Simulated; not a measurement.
# Zr2S2, PBE: a self-consistent calculation at fixed positions

Program: an electronic-structure code (development build), plane waves with its own PAW datasets. The cell is strained, with displaced atoms. It was generated, and needn't be a real material.

## Input

Lengths are in Å, energies in eV and positions fractional. Keys for the starting density, mixing and convergence are left out.

```yaml
crystal:
  lattice:
    - [-2.623016, -0.005547, 2.639285]
    - [2.647984, 0.007662, 2.664253]
    - [0.013209, 5.290359, 0.002115]
  atoms:
    - { symbol: Zr, position: [0.949137, 0.003077, 0.017983] }
    - { symbol: Zr, position: [0.539009, 0.509012, 0.496949] }
    - { symbol: S, position: [0.968636, 0.002384, 0.502366] }
    - { symbol: S, position: [0.489171, 0.528573, 0.986068] }
kpoints:
  mp_grid: { grid: [5, 5, 4], shift: [0.0, 0.0, 0.5] }
magnetization:
  spin_polarized: false
scf:
  occupations: { method: fermi_dirac, width: 0.0646 }
  lower_state_search: "off"
hamiltonian:
  pseudopotentials: { kind: paw }
  xc: pbe
basis:
  ecutwfc: 420
```

## Result

- Free energy: -10177.1562 eV per cell, -2544.2890 eV per atom (its zero depends on the PAW datasets)
- Energy extrapolated to zero smearing: -10177.1400 eV per cell
- Valence electrons: 36
- k-points at the start of the run: 50
- Spin: not polarised

Electrons near each atom are the smooth valence density's integral over a sphere (radii in Å: Zr 1.40, S 1.32). The spheres may overlap, only waves up to 11 Å⁻¹ are summed, and the values aren't ionic charges.

| Atom | Electrons |
|---|---|
| Zr 1 | 10.12 |
| Zr 2 | 10.16 |
| S 3 | 5.66 |
| S 4 | 5.63 |

Long-wave Fourier components of the smooth valence density, as its integral over the cell times exp(-iG·r), in electrons:

| h k l | d, Å | Re | Im |
|---|---|---|---|
| 0 0 1 | 5.290 | -0.09 | -0.77 |
| 0 1 0 | 3.756 | 0.06 | 0.88 |
| 1 0 0 | 3.721 | -0.21 | 4.65 |
| 0 1 1 | 3.069 | 6.63 | -0.70 |
| 0 1 -1 | 3.057 | 6.71 | 0.87 |
| 1 0 -1 | 3.048 | 5.90 | 0.43 |
| 1 0 1 | 3.039 | 6.41 | -1.07 |
| 1 1 0 | 2.652 | 13.7 | 0.13 |
| 0 0 2 | 2.645 | 14.0 | -0.65 |
| 1 -1 0 | 2.635 | 13.6 | 1.64 |
| 1 1 1 | 2.371 | 0.11 | 1.72 |
| 1 1 -1 | 2.370 | -0.15 | 2.48 |
| 1 -1 -1 | 2.364 | -0.31 | 2.65 |
| 1 -1 1 | 2.354 | -0.10 | 1.87 |

This state isn't known to be the ground state.
